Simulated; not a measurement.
# Mn2P8Sc4, PBE: a self-consistent calculation at fixed positions

Program: an electronic-structure code (development build), plane waves with its own PAW datasets. The cell is disordered. It was generated, and needn't be a real material.

## Input

Lengths are in Å, energies in eV and positions fractional. Keys for the starting density, mixing and convergence are left out.

```yaml
crystal:
  lattice:
    - [6.728063, -0.759383, -0.794821]
    - [0.081498, 5.868639, -1.809607]
    - [1.188385, -0.312702, 6.867524]
  atoms:
    - { symbol: Mn, position: [0.732537, 0.510592, 0.396386] }
    - { symbol: Mn, position: [0.112358, 0.481162, 0.236593] }
    - { symbol: P, position: [0.78262, 0.551002, 0.038926] }
    - { symbol: P, position: [0.897867, 0.927707, 0.205027] }
    - { symbol: P, position: [0.417853, 0.26845, 0.262395] }
    - { symbol: P, position: [0.846722, 0.191305, 0.038493] }
    - { symbol: P, position: [0.925975, 0.522995, 0.710203] }
    - { symbol: P, position: [0.108601, 0.295049, 0.848212] }
    - { symbol: P, position: [0.050566, 0.172579, 0.493988] }
    - { symbol: P, position: [0.719909, 0.824757, 0.89014] }
    - { symbol: Sc, position: [0.441377, 0.797929, 0.18859] }
    - { symbol: Sc, position: [0.447764, 0.475177, 0.723412] }
    - { symbol: Sc, position: [0.676279, 0.015875, 0.592587] }
    - { symbol: Sc, position: [0.199369, 0.844066, 0.632527] }
kpoints:
  mp_grid: { grid: [3, 3, 3], shift: [0.0, 0.0, 0.5] }
magnetization:
  spin_polarized: false
scf:
  occupations: { method: fermi_dirac }
  lower_state_search: "off"
hamiltonian:
  pseudopotentials: { kind: paw }
  xc: pbe
basis:
  ecutwfc: 420
```

## Result

- Free energy: -22382.5444 eV per cell, -1598.7532 eV per atom (its zero depends on the PAW datasets)
- Energy extrapolated to zero smearing: -22382.2447 eV per cell
- Valence electrons: 114
- k-points at the start of the run: 14
- Spin: not polarised

Electrons near each atom are the smooth valence density's integral over a sphere (radii in Å: Mn 1.40, P 1.39, Sc 1.40). The spheres may overlap, only waves up to 11 Å⁻¹ are summed, and the values aren't ionic charges.

| Atom | Electrons |
|---|---|
| Mn 1 | 14.25 |
| Mn 2 | 14.25 |
| P 3 | 4.90 |
| P 4 | 4.66 |
| P 5 | 4.23 |
| P 6 | 4.86 |
| P 7 | 4.77 |
| P 8 | 4.71 |
| P 9 | 4.62 |
| P 10 | 4.89 |
| Sc 11 | 9.43 |
| Sc 12 | 9.47 |
| Sc 13 | 9.44 |
| Sc 14 | 9.42 |

Long-wave Fourier components of the smooth valence density, as its integral over the cell times exp(-iG·r), in electrons:

| h k l | d, Å | Re | Im |
|---|---|---|---|
| 1 0 0 | 6.800 | 2.43 | 7.43 |
| 0 0 1 | 6.579 | -13.2 | -9.56 |
| 0 1 0 | 5.791 | -19.5 | 5.81 |
| 0 1 -1 | 5.293 | -0.91 | -12.6 |
| 1 0 1 | 4.829 | 3.16 | -9.28 |
| 1 0 -1 | 4.633 | 1.29 | 1.23 |
| 1 -1 0 | 4.504 | -5.64 | 7.87 |
| 1 -1 1 | 4.330 | 4.94 | 21.7 |
| 1 1 0 | 4.320 | -3.50 | -7.10 |
| 1 1 -1 | 4.039 | 1.36 | -11.0 |
| 0 1 1 | 3.776 | 1.35 | 12.6 |
| 2 0 0 | 3.400 | -7.67 | -9.94 |
| 0 1 -2 | 3.375 | 7.19 | 13.1 |
| 1 -1 -1 | 3.306 | -2.26 | 2.05 |

This state isn't known to be the ground state.
